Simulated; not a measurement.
# Cl2Y2, HSE06: a self-consistent calculation at fixed positions

Program: an electronic-structure code (development build), plane waves with its own PAW datasets. The cell is strained, with displaced atoms. It was generated, and needn't be a real material.

## Input

Lengths are in Å, energies in eV and positions fractional. Keys for the starting density, mixing and convergence are left out.

```yaml
crystal:
  lattice:
    - [3.915809, 0.039361, 0.034992]
    - [-1.923817, 3.345518, 0.017712]
    - [0.062835, -2.144057, 8.931945]
  atoms:
    - { symbol: Cl, position: [0.366453, 0.777448, 0.175247] }
    - { symbol: Cl, position: [0.619835, 0.235138, 0.838359] }
    - { symbol: "Y", position: [0.241769, 0.428167, 0.641155] }
    - { symbol: "Y", position: [0.792923, 0.587128, 0.345888] }
kpoints:
  mp_grid: { grid: [4, 4, 1], shift: [0, 0, 0] }
magnetization:
  spin_polarized: false
scf:
  occupations: { method: fermi_dirac }
hamiltonian:
  pseudopotentials: { kind: paw }
  xc: hse06
basis:
  ecutwfc: 420
```

## Result

The hybrid ran on the mesh above. Its free energy and density were then corrected to a 5×6×2 mesh, by adding the change that a PBE run showed between the two meshes.

- Free energy: -9868.4936 eV per cell, -2467.1234 eV per atom (its zero depends on the PAW datasets)
- Valence electrons: 36
- k-points at the start of the run: 10
- Spin: not polarised

Electrons near each atom are the smooth valence density's integral over a sphere (radii in Å: Cl 1.28, Y 1.40). The spheres may overlap, only waves up to 11 Å⁻¹ are summed, and the values aren't ionic charges.

| Atom | Electrons |
|---|---|
| Cl 1 | 6.30 |
| Cl 2 | 6.24 |
| Y 3 | 8.71 |
| Y 4 | 8.79 |

Long-wave Fourier components of the smooth valence density, as its integral over the cell times exp(-iG·r), in electrons:

| h k l | d, Å | Re | Im |
|---|---|---|---|
| 0 0 1 | 8.953 | -5.54 | -0.74 |
| 0 0 2 | 4.476 | -9.11 | 0.21 |
| 1 0 0 | 3.397 | -3.82 | -0.43 |
| 0 1 -1 | 3.329 | -4.76 | -0.19 |
| 1 -1 0 | 3.327 | -2.55 | -0.79 |
| 1 0 -1 | 3.287 | -7.73 | 1.69 |
| 0 1 0 | 3.280 | -8.90 | 0.45 |
| 1 -1 1 | 3.259 | -9.72 | 0.27 |
| 1 0 1 | 3.076 | 0.22 | -0.56 |
| 1 -1 -1 | 2.995 | -0.69 | -1.39 |
| 0 0 3 | 2.984 | 2.59 | 2.09 |
| 0 1 -2 | 2.982 | 0.79 | -1.23 |
| 0 1 1 | 2.879 | 15.1 | -0.55 |
| 1 -1 2 | 2.852 | 14.0 | 0.18 |

This state isn't known to be the ground state.
